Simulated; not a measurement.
# Zr4Al8, r2SCAN: a self-consistent calculation at fixed positions

Program: an electronic-structure code (development build), plane waves with its own PAW datasets. The cell is a known structure type with other elements put in, at an estimated volume. It was generated, and needn't be a real material.

## Input

Lengths are in Å, energies in eV and positions fractional. Keys for the starting density, mixing and convergence are left out.

```yaml
crystal:
  lattice:
    - [5.300098, 0.0, 0.0]
    - [-2.650049, 4.59002, 0.0]
    - [0.0, 0.0, 8.65686]
  atoms:
    - { symbol: Zr, position: [0.3333, 0.6667, 0.058] }
    - { symbol: Zr, position: [0.6666, 0.3333, 0.558] }
    - { symbol: Zr, position: [0.3333, 0.6667, 0.442] }
    - { symbol: Zr, position: [0.6667, 0.3334, 0.942] }
    - { symbol: Al, position: [0.833, 0.666, 0.25] }
    - { symbol: Al, position: [0.167, 0.833, 0.75] }
    - { symbol: Al, position: [0.334, 0.167, 0.25] }
    - { symbol: Al, position: [0.167, 0.334, 0.75] }
    - { symbol: Al, position: [0.833, 0.167, 0.25] }
    - { symbol: Al, position: [0.666, 0.833, 0.75] }
    - { symbol: Al, position: [0.0, 0.0, 0.0] }
    - { symbol: Al, position: [0.0, 0.0, 0.5] }
kpoints:
  mp_grid: { grid: [4, 4, 2], shift: [0.0, 0.0, 0.0] }
magnetization:
  spin_polarized: false
scf:
  occupations: { method: methfessel_paxton, width: 0.0207 }
  lower_state_search: "off"
hamiltonian:
  pseudopotentials: { kind: paw }
  xc: r2scan
basis:
  ecutwfc: 500
```

## Result

- Free energy: -21110.5599 eV per cell, -1759.2133 eV per atom (its zero depends on the PAW datasets)
- Energy extrapolated to zero smearing: -21110.5597 eV per cell
- Valence electrons: 72
- k-points at the start of the run: 14
- Spin: not polarised

Electrons near each atom are the smooth valence density's integral over a sphere (radii in Å: Zr 1.40, Al 1.40). The spheres may overlap, only waves up to 11 Å⁻¹ are summed, and the values aren't ionic charges.

| Atom | Electrons |
|---|---|
| Zr 1 | 10.01 |
| Zr 2 | 10.01 |
| Zr 3 | 10.01 |
| Zr 4 | 10.01 |
| Al 5 | 2.34 |
| Al 6 | 2.34 |
| Al 7 | 2.34 |
| Al 8 | 2.34 |
| Al 9 | 2.34 |
| Al 10 | 2.34 |
| Al 11 | 2.33 |
| Al 12 | 2.33 |

Long-wave Fourier components of the smooth valence density, as its integral over the cell times exp(-iG·r), in electrons:

| h k l | d, Å | Re | Im |
|---|---|---|---|
| 0 1 0 | 4.590 | -12.7 | 0.00 |
| 1 0 0 | 4.590 | -12.7 | 0.00 |
| 1 -1 0 | 4.590 | -12.7 | -0.01 |
| 0 0 2 | 4.328 | 19.3 | 0.00 |
| 1 0 1 | 4.055 | -7.57 | 0.00 |
| 1 0 -1 | 4.055 | 7.58 | 0.00 |
| 0 1 1 | 4.055 | 7.57 | 0.00 |
| 0 1 -1 | 4.055 | -7.58 | 0.00 |
| 1 -1 1 | 4.055 | 7.58 | 0.00 |
| 1 -1 -1 | 4.055 | -7.58 | 0.00 |
| 1 0 2 | 3.149 | -8.69 | 0.00 |
| 1 0 -2 | 3.149 | -8.69 | 0.00 |
| 0 1 2 | 3.149 | -8.69 | 0.00 |
| 0 1 -2 | 3.149 | -8.69 | 0.00 |

This state isn't known to be the ground state.
